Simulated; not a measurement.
# Y2Si4, PBE: a self-consistent calculation at fixed positions

Program: an electronic-structure code (development build), plane waves with its own PAW datasets. The cell is a known structure type with other elements put in, at an estimated volume. It was generated, and needn't be a real material.

## Input

Lengths are in Å, energies in eV and positions fractional. Keys for the starting density, mixing and convergence are left out.

```yaml
crystal:
  lattice:
    - [0.0, 4.230455, 0.0]
    - [4.230455, 0.0, 0.0]
    - [2.115228, 2.115228, -6.708378]
  atoms:
    - { symbol: "Y", position: [0.0, 0.0, 0.0] }
    - { symbol: "Y", position: [0.75, 0.25, 0.5] }
    - { symbol: Si, position: [0.414, 0.414, 0.172] }
    - { symbol: Si, position: [0.164, 0.664, 0.672] }
    - { symbol: Si, position: [0.336, 0.836, 0.328] }
    - { symbol: Si, position: [0.586, 0.586, 0.828] }
kpoints:
  mp_grid: { grid: [5, 5, 3], shift: [0.0, 0.0, 0.0] }
magnetization:
  spin_polarized: false
scf:
  occupations: { method: fermi_dirac }
  lower_state_search: "off"
hamiltonian:
  pseudopotentials: { kind: paw }
  xc: pbe
basis:
  ecutwfc: 420
```

## Result

- Free energy: -10243.7542 eV per cell, -1707.2924 eV per atom (its zero depends on the PAW datasets)
- Energy extrapolated to zero smearing: -10243.7064 eV per cell
- Valence electrons: 38
- k-points at the start of the run: 24
- Spin: not polarised

Electrons near each atom are the smooth valence density's integral over a sphere (radii in Å: Y 1.40, Si 1.40). The spheres may overlap, only waves up to 11 Å⁻¹ are summed, and the values aren't ionic charges.

| Atom | Electrons |
|---|---|
| Y 1 | 8.87 |
| Y 2 | 8.87 |
| Si 3 | 3.60 |
| Si 4 | 3.60 |
| Si 5 | 3.60 |
| Si 6 | 3.60 |

Long-wave Fourier components of the smooth valence density, as its integral over the cell times exp(-iG·r), in electrons:

| h k l | d, Å | Re | Im |
|---|---|---|---|
| 0 1 0 | 4.035 | 3.54 | -3.54 |
| 0 1 1 | 4.035 | 3.54 | 3.54 |
| 1 0 0 | 4.035 | 3.54 | 3.54 |
| 1 0 1 | 4.035 | 3.54 | -3.54 |
| 0 0 2 | 3.354 | 8.51 | 0.00 |
| 0 1 2 | 3.073 | 5.45 | -5.45 |
| 0 1 -1 | 3.073 | 5.45 | 5.45 |
| 1 0 2 | 3.073 | 5.45 | 5.45 |
| 1 0 -1 | 3.073 | 5.45 | -5.45 |
| 1 1 0 | 2.732 | 10.7 | 0.00 |
| 1 -1 1 | 2.732 | 10.7 | 0.00 |
| 1 -1 -1 | 2.732 | 10.7 | 0.00 |
| 1 1 2 | 2.732 | 10.7 | 0.00 |
| 0 1 -2 | 2.266 | 4.04 | -4.04 |

This state isn't known to be the ground state.
